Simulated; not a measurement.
# F3SrHf, a composed functional: a self-consistent calculation at fixed positions

Program: an electronic-structure code (development build), plane waves with its own PAW datasets. The cell is a slab in vacuum. It was generated, and needn't be a real material.

## Input

Lengths are in Å, energies in eV and positions fractional. Keys for the starting density, mixing and convergence are left out.

```yaml
crystal:
  lattice:
    - [4.369687, 0.0, 0.0]
    - [-0.005431, -4.4228, 0.0]
    - [0.0, 0.0, 19.30461915]
  atoms:
    - { symbol: F, position: [0.985724, 0.977494, 0.55506663] }
    - { symbol: F, position: [0.03041, 0.450558, 0.44841513] }
    - { symbol: F, position: [0.503751, 0.012711, 0.44030913] }
    - { symbol: Sr, position: [0.45294, 0.471027, 0.55969087] }
    - { symbol: Hf, position: [0.009862, 0.936254, 0.46007555] }
kpoints:
  mp_grid: { grid: [4, 4, 1], shift: [0.0, 0.5, 0.0] }
magnetization:
  spin_polarized: false
scf:
  occupations: { method: fermi_dirac }
  lower_state_search: "off"
hamiltonian:
  pseudopotentials: { kind: paw }
  xc: { exchange: { rpw86: 0.13, rpbe: 0.87 }, correlation: pbe }
efield:
  axis: 3
  dipole_correction: true
basis:
  ecutwfc: 420
```

## Result

- Free energy: -21731.0047 eV per cell, -4346.2009 eV per atom (its zero depends on the PAW datasets)
- Energy extrapolated to zero smearing: -21730.9090 eV per cell
- Valence electrons: 57
- k-points at the start of the run: 8
- Spin: not polarised

Electrons near each atom are the smooth valence density's integral over a sphere (radii in Å: F 0.96, Sr 1.40, Hf 1.40). The spheres may overlap, only waves up to 11 Å⁻¹ are summed, and the values aren't ionic charges.

| Atom | Electrons |
|---|---|
| F 1 | 6.78 |
| F 2 | 6.71 |
| F 3 | 6.70 |
| Sr 4 | 7.99 |
| Hf 5 | 24.26 |

Long-wave Fourier components of the smooth valence density, as its integral over the cell times exp(-iG·r), in electrons:

| h k l | d, Å | Re | Im |
|---|---|---|---|
| 0 0 1 | 19.305 | -53.5 | -5.20 |
| 0 0 2 | 9.652 | 43.9 | 10.2 |
| 0 0 3 | 6.435 | -30.5 | -14.5 |
| 0 0 4 | 4.826 | 15.6 | 17.6 |
| 0 1 0 | 4.423 | 19.3 | 5.46 |
| 1 0 0 | 4.370 | 20.6 | -3.63 |
| 0 1 1 | 4.311 | -17.3 | -10.6 |
| 0 1 -1 | 4.311 | -19.9 | -0.09 |
| 1 0 1 | 4.262 | -20.2 | -1.37 |
| 1 0 -1 | 4.262 | -19.9 | 8.21 |
| 0 1 2 | 4.021 | 13.9 | 14.7 |
| 0 1 -2 | 4.021 | 18.8 | -4.66 |
| 1 0 2 | 3.981 | 18.6 | 6.17 |
| 1 0 -2 | 3.981 | 18.0 | -11.8 |

This state isn't known to be the ground state.
